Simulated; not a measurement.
# Si8Co8Er, r2SCAN: a self-consistent calculation at fixed positions

Program: an electronic-structure code (development build), plane waves with its own PAW datasets. The system is an isolated atom, molecule or cluster in a periodic box.

## Input

Lengths are in Å, energies in eV and positions fractional. Keys for the starting density, mixing and convergence are left out.

```yaml
crystal:
  lattice:
    - [15.114901, 0.0, 0.0]
    - [0.0, 15.507105, 0.0]
    - [0.0, 0.0, 15.008299]
  atoms:
    - { symbol: Si, position: [0.615067943, 0.640326821, 0.576030546] }
    - { symbol: Co, position: [0.659804007, 0.378345075, 0.547646716] }
    - { symbol: Co, position: [0.666481586, 0.45981401, 0.384639047] }
    - { symbol: Si, position: [0.694082446, 0.517496547, 0.52053283] }
    - { symbol: Co, position: [0.499376025, 0.70181966, 0.50054903] }
    - { symbol: Si, position: [0.467169089, 0.639633491, 0.366139309] }
    - { symbol: Co, position: [0.5099666, 0.379232041, 0.338974077] }
    - { symbol: Si, position: [0.55304784, 0.517532487, 0.308090464] }
    - { symbol: Co, position: [0.491120863, 0.621696204, 0.662258766] }
    - { symbol: Si, position: [0.449062447, 0.484560835, 0.691909536] }
    - { symbol: Co, position: [0.499940272, 0.29818034, 0.497488217] }
    - { symbol: Si, position: [0.535154126, 0.360919416, 0.63452476] }
    - { symbol: Co, position: [0.334522772, 0.543168407, 0.613850278] }
    - { symbol: Co, position: [0.343704907, 0.621637923, 0.45209596] }
    - { symbol: Si, position: [0.305917554, 0.480800312, 0.479809787] }
    - { symbol: Er, position: [0.495945252, 0.504637182, 0.500878905] }
    - { symbol: Si, position: [0.387450161, 0.361367228, 0.424953508] }
kpoints:
  mp_grid: { grid: [1, 1, 1], shift: [0.0, 0.0, 0.0] }
magnetization:
  spin_polarized: false
scf:
  occupations: { method: fermi_dirac }
  lower_state_search: standard
hamiltonian:
  pseudopotentials: { kind: paw }
  xc: r2scan
basis:
  ecutwfc: 500
```

## Result

- Free energy: -58234.1373 eV per cell, -3425.5375 eV per atom (its zero depends on the PAW datasets)
- Energy extrapolated to zero smearing: -58233.5159 eV per cell
- Valence electrons: 190
- k-points at the start of the run: 1
- Spin: not polarised

Electrons near each atom are the smooth valence density's integral over a sphere (radii in Å: Si 1.40, Co 1.39, Er 1.40). The spheres may overlap, only waves up to 11 Å⁻¹ are summed, and the values aren't ionic charges.

| Atom | Electrons |
|---|---|
| Si 1 | 3.27 |
| Co 2 | 16.40 |
| Co 3 | 16.45 |
| Si 4 | 3.32 |
| Co 5 | 16.42 |
| Si 6 | 3.26 |
| Co 7 | 16.43 |
| Si 8 | 3.28 |
| Co 9 | 16.44 |
| Si 10 | 3.27 |
| Co 11 | 16.40 |
| Si 12 | 3.19 |
| Co 13 | 16.45 |
| Co 14 | 16.43 |
| Si 15 | 3.31 |
| Er 16 | 20.02 |
| Si 17 | 3.34 |

Long-wave Fourier components of the smooth valence density, as its integral over the cell times exp(-iG·r), in electrons:

| h k l | d, Å | Re | Im |
|---|---|---|---|
| 0 1 0 | 15.507 | -137 | 1.05 |
| 1 0 0 | 15.115 | -147 | -0.10 |
| 0 0 1 | 15.008 | -152 | -0.13 |
| 1 1 0 | 10.824 | 126 | -0.99 |
| 1 -1 0 | 10.824 | 77.2 | 1.23 |
| 0 1 1 | 10.784 | 91.2 | -0.72 |
| 0 1 -1 | 10.784 | 124 | -0.94 |
| 1 0 1 | 10.650 | 126 | 0.42 |
| 1 0 -1 | 10.650 | 106 | 0.21 |
| 1 1 1 | 8.779 | -95.3 | 0.69 |
| 1 1 -1 | 8.779 | -102 | 0.52 |
| 1 -1 1 | 8.779 | -84.9 | -1.38 |
| 1 -1 -1 | 8.779 | -28.3 | -1.08 |
| 0 2 0 | 7.754 | 35.4 | -1.72 |

This state isn't known to be the ground state.
